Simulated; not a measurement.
# Mn2Sn2O6, PBE: a self-consistent calculation at fixed positions

Program: an electronic-structure code (development build), plane waves with its own PAW datasets. The cell is a slab in vacuum. It was generated, and needn't be a real material.

## Input

Lengths are in Å, energies in eV and positions fractional. Keys for the starting density, mixing and convergence are left out.

```yaml
crystal:
  lattice:
    - [5.783647, 0.0, 0.0]
    - [2.543212, 4.620645, 0.0]
    - [0.0, 0.0, 20.94864495]
  atoms:
    - { symbol: Mn, position: [0.904533, 0.414915, 0.52921767] }
    - { symbol: Mn, position: [0.671635, 0.020596, 0.59424583] }
    - { symbol: Sn, position: [0.335932, 0.68515, 0.48945703] }
    - { symbol: Sn, position: [0.49546, 0.118314, 0.42259389] }
    - { symbol: O, position: [0.514201, 0.725225, 0.57593374] }
    - { symbol: O, position: [0.602355, 0.270012, 0.50107717] }
    - { symbol: O, position: [0.671447, 0.683386, 0.44712193] }
    - { symbol: O, position: [0.04491, 0.703177, 0.54799755] }
    - { symbol: O, position: [0.24502, 0.532642, 0.40575417] }
    - { symbol: O, position: [0.166891, 0.116926, 0.46066634] }
kpoints:
  mp_grid: { grid: [4, 4, 1], shift: [0.5, 0.0, 0.0] }
magnetization:
  spin_polarized: false
scf:
  occupations: { method: fermi_dirac }
  lower_state_search: "off"
hamiltonian:
  pseudopotentials: { kind: paw }
  xc: pbe
efield:
  axis: 3
  dipole_correction: true
basis:
  ecutwfc: 420
```

## Result

- Free energy: -23239.3417 eV per cell, -2323.9342 eV per atom (its zero depends on the PAW datasets)
- Energy extrapolated to zero smearing: -23239.0244 eV per cell
- Valence electrons: 94
- k-points at the start of the run: 8
- Spin: not polarised

Electrons near each atom are the smooth valence density's integral over a sphere (radii in Å: Mn 1.40, Sn 1.40, O 0.95). The spheres may overlap, only waves up to 11 Å⁻¹ are summed, and the values aren't ionic charges.

| Atom | Electrons |
|---|---|
| Mn 1 | 14.09 |
| Mn 2 | 13.83 |
| Sn 3 | 12.72 |
| Sn 4 | 12.55 |
| O 5 | 5.50 |
| O 6 | 5.70 |
| O 7 | 5.58 |
| O 8 | 5.57 |
| O 9 | 5.60 |
| O 10 | 5.65 |

Long-wave Fourier components of the smooth valence density, as its integral over the cell times exp(-iG·r), in electrons:

| h k l | d, Å | Re | Im |
|---|---|---|---|
| 0 0 1 | 20.949 | -86.2 | 1.40 |
| 0 0 2 | 10.474 | 65.6 | -2.18 |
| 0 0 3 | 6.983 | -38.5 | 2.04 |
| 0 0 4 | 5.237 | 13.0 | -1.10 |
| 1 0 0 | 5.067 | -16.3 | 5.49 |
| 1 0 1 | 4.925 | 2.94 | -1.35 |
| 1 0 -1 | 4.925 | 24.4 | -7.42 |
| 1 1 0 | 4.735 | -6.59 | 5.49 |
| 0 1 0 | 4.621 | -1.56 | 2.39 |
| 1 1 1 | 4.619 | 4.76 | -2.08 |
| 1 1 -1 | 4.619 | 4.96 | -3.39 |
| 1 0 2 | 4.561 | 11.2 | -4.67 |
| 1 0 -2 | 4.561 | -24.6 | 7.65 |
| 0 1 1 | 4.512 | -0.04 | 1.17 |

This state isn't known to be the ground state.
